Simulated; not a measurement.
# CrO2H, a composed functional: a self-consistent calculation at fixed positions

Program: an electronic-structure code (development build), plane waves with its own PAW datasets. The cell is strained, with displaced atoms. It was generated, and needn't be a real material.

## Input

Lengths are in Å, energies in eV and positions fractional. Keys for the starting density, mixing and convergence are left out.

```yaml
crystal:
  lattice:
    - [3.120586, 0.066694, -0.015278]
    - [-1.502534, 2.541004, 0.02052]
    - [-1.563896, 0.847018, 4.301385]
  atoms:
    - { symbol: Cr, position: [0.984962, 0.005596, 0.989076], spin: 3.0 }
    - { symbol: O, position: [0.61926, 0.372267, 0.843792] }
    - { symbol: O, position: [0.372857, 0.555467, 0.247563] }
    - { symbol: H, position: [0.493216, 0.469568, 0.468494] }
kpoints:
  mp_grid: { grid: [4, 4, 3], shift: [0, 0, 0] }
magnetization:
  spin_polarized: true
scf:
  occupations: { method: cold, width: 0.0319 }
hamiltonian:
  pseudopotentials: { kind: paw }
  xc: { exchange: pbe, correlation: pbe, exx: { coeff: 0.205 } }
basis:
  ecutwfc: 420
```

## Result

The hybrid ran on the mesh above. Its free energy and density were then corrected to a 7×7×4 mesh, by adding the change that a PBE run showed between the two meshes.

- Free energy: -4529.0025 eV per cell, -1132.2506 eV per atom (its zero depends on the PAW datasets)
- Valence electrons: 27
- k-points at the start of the run: 26
- Spin: collinear
- Total spin moment of the cell: about 3.0 μB

Electrons near each atom are the smooth valence density's integral over a sphere (radii in Å: Cr 1.40, O 0.95, H 0.66). The spheres may overlap, only waves up to 11 Å⁻¹ are summed, and the values aren't ionic charges. The spin moments are the program's own, from other spheres that don't overlap.

| Atom | Electrons | Spin moment, μB |
|---|---|---|
| Cr 1 | 14.47 | 2.23 |
| O 2 | 5.92 | 0.03 |
| O 3 | 5.97 | 0.00 |
| H 4 | 1.09 | 0.00 |

Long-wave Fourier components of the smooth valence density, as the integral over the cell of the density times exp(-iG·r), in electrons:

| h k l | d, Å | Re | Im |
|---|---|---|---|
| 0 0 1 | 4.289 | 13.4 | -0.30 |
| 1 0 0 | 2.659 | 2.09 | 0.67 |
| 1 -1 -1 | 2.571 | 0.91 | 0.03 |
| 0 1 0 | 2.517 | 1.27 | -1.91 |
| 1 0 -1 | 2.509 | 12.1 | 1.29 |
| 1 -1 0 | 2.412 | 9.91 | 0.60 |
| 0 1 1 | 2.397 | 10.3 | 0.26 |
| 0 0 2 | 2.145 | 2.68 | 4.13 |
| 1 0 1 | 2.073 | 1.64 | 2.72 |
| 1 -1 -2 | 2.044 | 2.78 | -1.92 |
| 0 1 -1 | 1.999 | 2.83 | -3.06 |
| 1 0 -2 | 1.873 | 10.4 | 2.94 |
| 0 1 2 | 1.829 | 10.7 | -1.39 |
| 1 -1 1 | 1.822 | 10.2 | -1.39 |

This state isn't known to be the ground state. The atoms' spin moments are those before the correction to the finer mesh. A hybrid can settle in a wrong state on a partly filled d or f shell, so these values are doubtful.
